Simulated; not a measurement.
# GaHGeCaLaB6, a composed functional: a self-consistent calculation at fixed positions

Program: an electronic-structure code (development build), plane waves with its own PAW datasets. The cell is a stack of two films. It was generated, and needn't be a real material.

## Input

Lengths are in Å, energies in eV and positions fractional. Keys for the starting density, mixing and convergence are left out.

```yaml
crystal:
  lattice:
    - [4.256228, -0.058443, -0.004825]
    - [-0.063006, 4.578991, 0.014162]
    - [-0.00953, 0.025945, 8.377827]
  atoms:
    - { symbol: Ga, position: [0.903308, 0.744063, 0.081372] }
    - { symbol: H, position: [0.902272, 0.100302, 0.078012] }
    - { symbol: Ge, position: [0.90813, 0.593271, 0.397563] }
    - { symbol: Ca, position: [0.408295, 0.1679, 0.236331] }
    - { symbol: La, position: [0.548025, 0.015226, 0.837039] }
    - { symbol: B, position: [0.756033, 0.494506, 0.598245] }
    - { symbol: B, position: [0.043453, 0.203642, 0.59481] }
    - { symbol: B, position: [0.347703, 0.506751, 0.59511] }
    - { symbol: B, position: [0.048766, 0.80588, 0.602018] }
    - { symbol: B, position: [0.054653, 0.500637, 0.922963] }
    - { symbol: B, position: [0.052474, 0.505114, 0.73634] }
kpoints:
  mp_grid: { grid: [4, 4, 2], shift: [0.0, 0.5, 0.5] }
magnetization:
  spin_polarized: false
scf:
  occupations: { method: methfessel_paxton, width: 0.2421 }
  lower_state_search: "off"
hamiltonian:
  pseudopotentials: { kind: paw }
  xc: { exchange: r2scan, correlation: pbesol }
basis:
  ecutwfc: 500
```

## Result

- Free energy: -17162.3998 eV per cell, -1560.2182 eV per atom (its zero depends on the PAW datasets)
- Energy extrapolated to zero smearing: -17162.4005 eV per cell
- Valence electrons: 67
- k-points at the start of the run: 16
- Spin: not polarised

Electrons near each atom are the smooth valence density's integral over a sphere (radii in Å: Ga 1.40, H 0.66, Ge 1.40, Ca 1.40, La 1.40, B 1.15). The spheres may overlap, only waves up to 11 Å⁻¹ are summed, and the values aren't ionic charges.

| Atom | Electrons |
|---|---|
| Ga 1 | 12.53 |
| H 2 | 0.67 |
| Ge 3 | 13.39 |
| Ca 4 | 8.35 |
| La 5 | 8.16 |
| B 6 | 3.57 |
| B 7 | 2.99 |
| B 8 | 3.11 |
| B 9 | 3.18 |
| B 10 | 3.07 |
| B 11 | 3.68 |

Long-wave Fourier components of the smooth valence density, as its integral over the cell times exp(-iG·r), in electrons:

| h k l | d, Å | Re | Im |
|---|---|---|---|
| 0 0 1 | 8.378 | -0.04 | -5.00 |
| 0 1 0 | 4.578 | -6.70 | 9.97 |
| 1 0 0 | 4.255 | 13.9 | 8.62 |
| 0 0 2 | 4.189 | 1.49 | -0.89 |
| 0 1 1 | 4.027 | 14.6 | 5.80 |
| 0 1 -1 | 4.007 | 8.54 | 0.34 |
| 1 0 -1 | 3.797 | -6.17 | 6.16 |
| 1 0 1 | 3.791 | -0.34 | -3.47 |
| 1 -1 0 | 3.160 | -3.80 | -20.7 |
| 0 1 2 | 3.100 | -5.07 | 6.99 |
| 0 1 -2 | 3.081 | -8.79 | 15.1 |
| 1 1 0 | 3.075 | -24.4 | 12.0 |
| 1 0 -2 | 2.988 | 14.7 | 9.14 |
| 1 0 2 | 2.982 | 10.8 | 4.42 |

This state isn't known to be the ground state.
